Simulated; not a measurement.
# ZrGaNi2, PBE: a self-consistent calculation at fixed positions

Program: an electronic-structure code (development build), plane waves with its own PAW datasets. The cell is strained, with displaced atoms. It was generated, and needn't be a real material.

## Input

Lengths are in Å, energies in eV and positions fractional. Keys for the starting density, mixing and convergence are left out.

```yaml
crystal:
  lattice:
    - [0.120344, 3.042496, 3.050487]
    - [3.241313, -0.007489, 3.17832]
    - [3.160058, 3.089075, 0.073766]
  atoms:
    - { symbol: Zr, position: [0.489032, 0.528829, 0.518338] }
    - { symbol: Ga, position: [0.015402, 0.033204, 0.951839] }
    - { symbol: Ni, position: [0.266161, 0.254025, 0.217859] }
    - { symbol: Ni, position: [0.767988, 0.774682, 0.730563] }
kpoints:
  mp_grid: { grid: [5, 5, 5], shift: [0.5, 0.5, 0.5] }
magnetization:
  spin_polarized: false
scf:
  occupations: { method: fermi_dirac }
  lower_state_search: "off"
hamiltonian:
  pseudopotentials: { kind: paw }
  xc: pbe
basis:
  ecutwfc: 420
```

## Result

- Free energy: -19648.2015 eV per cell, -4912.0504 eV per atom (its zero depends on the PAW datasets)
- Energy extrapolated to zero smearing: -19648.1495 eV per cell
- Valence electrons: 61
- k-points at the start of the run: 63
- Spin: not polarised

Electrons near each atom are the smooth valence density's integral over a sphere (radii in Å: Zr 1.40, Ga 1.40, Ni 1.38). The spheres may overlap, only waves up to 11 Å⁻¹ are summed, and the values aren't ionic charges.

| Atom | Electrons |
|---|---|
| Zr 1 | 10.19 |
| Ga 2 | 12.19 |
| Ni 3 | 17.76 |
| Ni 4 | 17.75 |

Long-wave Fourier components of the smooth valence density, as the integral over the cell of the density times exp(-iG·r), in electrons:

| h k l | d, Å | Re | Im |
|---|---|---|---|
| 0 1 0 | 3.656 | 4.60 | -0.94 |
| 1 1 1 | 3.643 | -0.30 | 1.73 |
| 0 0 1 | 3.532 | 3.61 | 3.96 |
| 1 0 0 | 3.461 | 3.04 | -1.45 |
| 0 1 1 | 3.135 | -12.4 | -2.97 |
| 1 1 0 | 3.072 | -12.2 | 1.96 |
| 1 0 1 | 3.069 | -12.4 | 0.09 |
| 1 2 1 | 2.269 | 33.6 | -6.01 |
| 1 1 2 | 2.208 | 32.8 | 3.77 |
| 0 1 -1 | 2.191 | 31.9 | -9.48 |
| 1 -1 0 | 2.179 | 33.2 | 1.33 |
| 2 1 1 | 2.152 | 32.6 | -4.43 |
| 1 0 -1 | 2.126 | 31.3 | -8.03 |
| 1 2 2 | 1.922 | 8.46 | 2.25 |

This state isn't known to be the ground state. Spin polarisation was switched off, and a magnetic state may lie much lower.
